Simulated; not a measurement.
# Si4Ni4La2, r2SCAN: a self-consistent calculation at fixed positions

Program: an electronic-structure code (development build), plane waves with its own PAW datasets. The cell is a known structure type with other elements put in, then strained and with its atoms displaced. It was generated, and needn't be a real material.

## Input

Lengths are in Å, energies in eV and positions fractional. Keys for the starting density, mixing and convergence are left out.

```yaml
crystal:
  lattice:
    - [0.027475, 4.075015, -0.004797]
    - [4.185372, 0.028076, 0.012002]
    - [2.076619, 2.063717, -10.395424]
  atoms:
    - { symbol: Si, position: [0.509954, 0.221617, 0.307596] }
    - { symbol: Si, position: [0.367598, 0.577332, 0.729383] }
    - { symbol: Ni, position: [0.971775, 0.644434, 0.596194] }
    - { symbol: Ni, position: [0.010394, 0.254806, 0.45003] }
    - { symbol: Ni, position: [0.48394, 0.175666, 0.561435] }
    - { symbol: Ni, position: [0.550638, 0.832457, 0.411771] }
    - { symbol: La, position: [0.162314, 0.951196, 0.157162] }
    - { symbol: La, position: [0.819658, 0.027418, 0.830023] }
    - { symbol: Si, position: [0.715421, 0.500768, 0.068003] }
    - { symbol: Si, position: [0.296313, 0.478095, 0.910076] }
kpoints:
  mp_grid: { grid: [5, 5, 2], shift: [0.0, 0.5, 0.5] }
magnetization:
  spin_polarized: false
scf:
  occupations: { method: fermi_dirac }
  lower_state_search: "off"
hamiltonian:
  pseudopotentials: { kind: paw }
  xc: r2scan
basis:
  ecutwfc: 500
```

## Result

- Free energy: -38466.1960 eV per cell, -3846.6196 eV per atom (its zero depends on the PAW datasets)
- Energy extrapolated to zero smearing: -38466.0541 eV per cell
- Valence electrons: 110
- k-points at the start of the run: 25
- Spin: not polarised

Electrons near each atom are the smooth valence density's integral over a sphere (radii in Å: Si 1.40, Ni 1.38, La 1.40). The spheres may overlap, only waves up to 11 Å⁻¹ are summed, and the values aren't ionic charges.

| Atom | Electrons |
|---|---|
| Si 1 | 4.39 |
| Si 2 | 3.92 |
| Ni 3 | 17.50 |
| Ni 4 | 17.66 |
| Ni 5 | 17.59 |
| Ni 6 | 17.90 |
| La 7 | 8.31 |
| La 8 | 8.32 |
| Si 9 | 3.38 |
| Si 10 | 3.92 |

Long-wave Fourier components of the smooth valence density, as its integral over the cell times exp(-iG·r), in electrons:

| h k l | d, Å | Re | Im |
|---|---|---|---|
| 0 0 1 | 10.399 | -47.4 | 2.99 |
| 0 0 2 | 5.199 | 29.1 | -1.48 |
| 0 1 0 | 4.107 | 11.1 | -4.16 |
| 0 1 1 | 4.098 | -1.68 | -1.85 |
| 1 0 1 | 4.000 | -1.88 | 2.00 |
| 1 0 0 | 3.997 | 1.93 | 3.91 |
| 0 1 -1 | 3.592 | -2.59 | 14.6 |
| 0 1 2 | 3.574 | 1.75 | -1.08 |
| 1 0 2 | 3.517 | -7.78 | -6.96 |
| 1 0 -1 | 3.509 | 5.67 | -9.14 |
| 0 0 3 | 3.466 | -17.2 | -0.77 |
| 0 1 -2 | 2.959 | -1.17 | -19.9 |
| 0 1 3 | 2.942 | -8.36 | 6.50 |
| 1 1 1 | 2.939 | 4.10 | 0.15 |

This state isn't known to be the ground state.
